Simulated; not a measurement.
# Ce2I8B2, a composed functional: a self-consistent calculation at fixed positions

Program: an electronic-structure code (development build), plane waves with its own PAW datasets. The cell is a known structure type with other elements put in, at an estimated volume. It was generated, and needn't be a real material.

## Input

Lengths are in Å, energies in eV and positions fractional. Keys for the starting density, mixing and convergence are left out.

```yaml
crystal:
  lattice:
    - [-1.647324, 0.0, 8.096891]
    - [7.06491, 0.0, 0.0]
    - [2.708793, 7.063861, 4.048445]
  atoms:
    - { symbol: Ce, position: [0.13497, 0.88497, 0.73006] }
    - { symbol: Ce, position: [0.86503, 0.11503, 0.26994] }
    - { symbol: I, position: [0.79679, 0.70756, 0.64612] }
    - { symbol: I, position: [0.55709, 0.14632, 0.64612] }
    - { symbol: I, position: [0.20321, 0.29244, 0.35388] }
    - { symbol: I, position: [0.44291, 0.85368, 0.35388] }
    - { symbol: I, position: [0.7399, 0.50852, 0.12644] }
    - { symbol: I, position: [0.13366, 0.86504, 0.12644] }
    - { symbol: I, position: [0.2601, 0.49148, 0.87356] }
    - { symbol: I, position: [0.86634, 0.13496, 0.87356] }
    - { symbol: B, position: [0.49968, 0.74968, 0.00064] }
    - { symbol: B, position: [0.50032, 0.25032, 0.99936] }
kpoints:
  mp_grid: { grid: [3, 3, 3], shift: [0.0, 0.0, 0.0] }
magnetization:
  spin_polarized: false
scf:
  occupations: { method: methfessel_paxton, width: 0.0456 }
  lower_state_search: "off"
hamiltonian:
  pseudopotentials: { kind: paw }
  xc:
    exchange: { pbe: { weight: 1.0, kappa: 0.509, mu: 0.1984 } }
    correlation: pbe
basis:
  ecutwfc: 420
```

## Result

- Free energy: -73283.9570 eV per cell, -6106.9964 eV per atom (its zero depends on the PAW datasets)
- Energy extrapolated to zero smearing: -73283.9557 eV per cell
- Valence electrons: 166
- k-points at the start of the run: 10
- Spin: not polarised

Electrons near each atom are the smooth valence density's integral over a sphere (radii in Å: Ce 1.40, I 1.40, B 1.15). The spheres may overlap, only waves up to 11 Å⁻¹ are summed, and the values aren't ionic charges.

| Atom | Electrons |
|---|---|
| Ce 1 | 9.21 |
| Ce 2 | 9.21 |
| I 3 | 15.07 |
| I 4 | 15.07 |
| I 5 | 15.07 |
| I 6 | 15.07 |
| I 7 | 15.08 |
| I 8 | 15.08 |
| I 9 | 15.08 |
| I 10 | 15.08 |
| B 11 | 1.87 |
| B 12 | 1.87 |

Long-wave Fourier components of the smooth valence density, as its integral over the cell times exp(-iG·r), in electrons:

| h k l | d, Å | Re | Im |
|---|---|---|---|
| 0 0 1 | 7.064 | 8.24 | 0.00 |
| 1 0 0 | 7.025 | 6.51 | 0.00 |
| 1 0 1 | 7.025 | 6.51 | 0.00 |
| 0 1 0 | 6.217 | 13.9 | 0.00 |
| 0 1 1 | 6.217 | -13.9 | 0.00 |
| 1 -1 -1 | 4.516 | 0.47 | 0.00 |
| 1 -1 1 | 4.516 | -0.47 | 0.00 |
| 1 0 -1 | 4.071 | 27.5 | 0.00 |
| 1 0 2 | 4.071 | 27.5 | 0.00 |
| 2 0 1 | 4.048 | -19.3 | 0.00 |
| 1 1 0 | 3.975 | 6.17 | 0.00 |
| 1 1 2 | 3.975 | -6.17 | 0.00 |
| 0 1 -1 | 3.894 | -14.2 | 0.00 |
| 0 1 2 | 3.894 | 14.2 | 0.00 |

This state isn't known to be the ground state.
